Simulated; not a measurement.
# Ta2O7K2Sr, a composed functional: a self-consistent calculation at fixed positions

Program: an electronic-structure code (development build), plane waves with its own PAW datasets. The cell is strained, with displaced atoms. It was generated, and needn't be a real material.

## Input

Lengths are in Å, energies in eV and positions fractional. Keys for the starting density, mixing and convergence are left out.

```yaml
crystal:
  lattice:
    - [-0.000844, 3.853518, 0.002383]
    - [3.856603, -0.000844, 0.001883]
    - [1.922734, 1.919825, -10.528799]
  atoms:
    - { symbol: Ta, position: [0.469293, 0.443066, 0.169914] }
    - { symbol: Ta, position: [0.563014, 0.593279, 0.813266] }
    - { symbol: O, position: [0.653181, 0.678109, 0.623827] }
    - { symbol: O, position: [0.319259, 0.343968, 0.370061] }
    - { symbol: O, position: [0.488609, 0.523631, 0.995002] }
    - { symbol: O, position: [0.067827, 0.55628, 0.824099] }
    - { symbol: O, position: [0.556108, 0.098581, 0.81285] }
    - { symbol: O, position: [0.930872, 0.419848, 0.181916] }
    - { symbol: O, position: [0.378931, 0.92337, 0.171263] }
    - { symbol: K, position: [0.228022, 0.161471, 0.599839] }
    - { symbol: K, position: [0.779699, 0.76847, 0.400995] }
    - { symbol: Sr, position: [0.956696, 0.020185, 0.99027] }
kpoints:
  mp_grid: { grid: [5, 5, 2], shift: [0.5, 0.0, 0.0] }
magnetization:
  spin_polarized: false
scf:
  occupations: { method: cold, width: 0.0202 }
  lower_state_search: "off"
hamiltonian:
  pseudopotentials: { kind: paw }
  xc: { exchange: { slater: 0.2, pbe: 0.8 }, correlation: pbesol }
basis:
  ecutwfc: 420
```

## Result

- Free energy: -30304.6409 eV per cell, -2525.3867 eV per atom (its zero depends on the PAW datasets)
- Energy extrapolated to zero smearing: -30304.6409 eV per cell
- Valence electrons: 96
- k-points at the start of the run: 26
- Spin: not polarised

Electrons near each atom are the smooth valence density's integral over a sphere (radii in Å: Ta 1.40, O 0.95, K 1.40, Sr 1.40). The spheres may overlap, only waves up to 11 Å⁻¹ are summed, and the values aren't ionic charges.

| Atom | Electrons |
|---|---|
| Ta 1 | 12.49 |
| Ta 2 | 12.43 |
| O 3 | 5.65 |
| O 4 | 5.60 |
| O 5 | 5.95 |
| O 6 | 5.88 |
| O 7 | 5.87 |
| O 8 | 5.86 |
| O 9 | 5.83 |
| K 10 | 7.96 |
| K 11 | 7.97 |
| Sr 12 | 8.18 |

Long-wave Fourier components of the smooth valence density, as the integral over the cell of the density times exp(-iG·r), in electrons:

| h k l | d, Å | Re | Im |
|---|---|---|---|
| 0 0 1 | 10.531 | 13.6 | 1.27 |
| 0 0 2 | 5.266 | -9.05 | -0.46 |
| 0 1 0 | 3.794 | -15.2 | 1.57 |
| 0 1 1 | 3.793 | -10.7 | 1.30 |
| 1 0 0 | 3.791 | -17.1 | 0.59 |
| 1 0 1 | 3.790 | -8.23 | -0.73 |
| 0 0 3 | 3.510 | -12.4 | -1.42 |
| 0 1 -1 | 3.382 | 0.02 | -2.93 |
| 1 0 -1 | 3.380 | 0.80 | 2.26 |
| 0 1 2 | 3.379 | 4.43 | -1.75 |
| 1 0 2 | 3.376 | 2.88 | 3.24 |
| 0 1 -2 | 2.846 | 12.3 | 2.64 |
| 1 0 -2 | 2.845 | 12.1 | -1.47 |
| 0 1 3 | 2.843 | 13.0 | 2.62 |

This state isn't known to be the ground state.
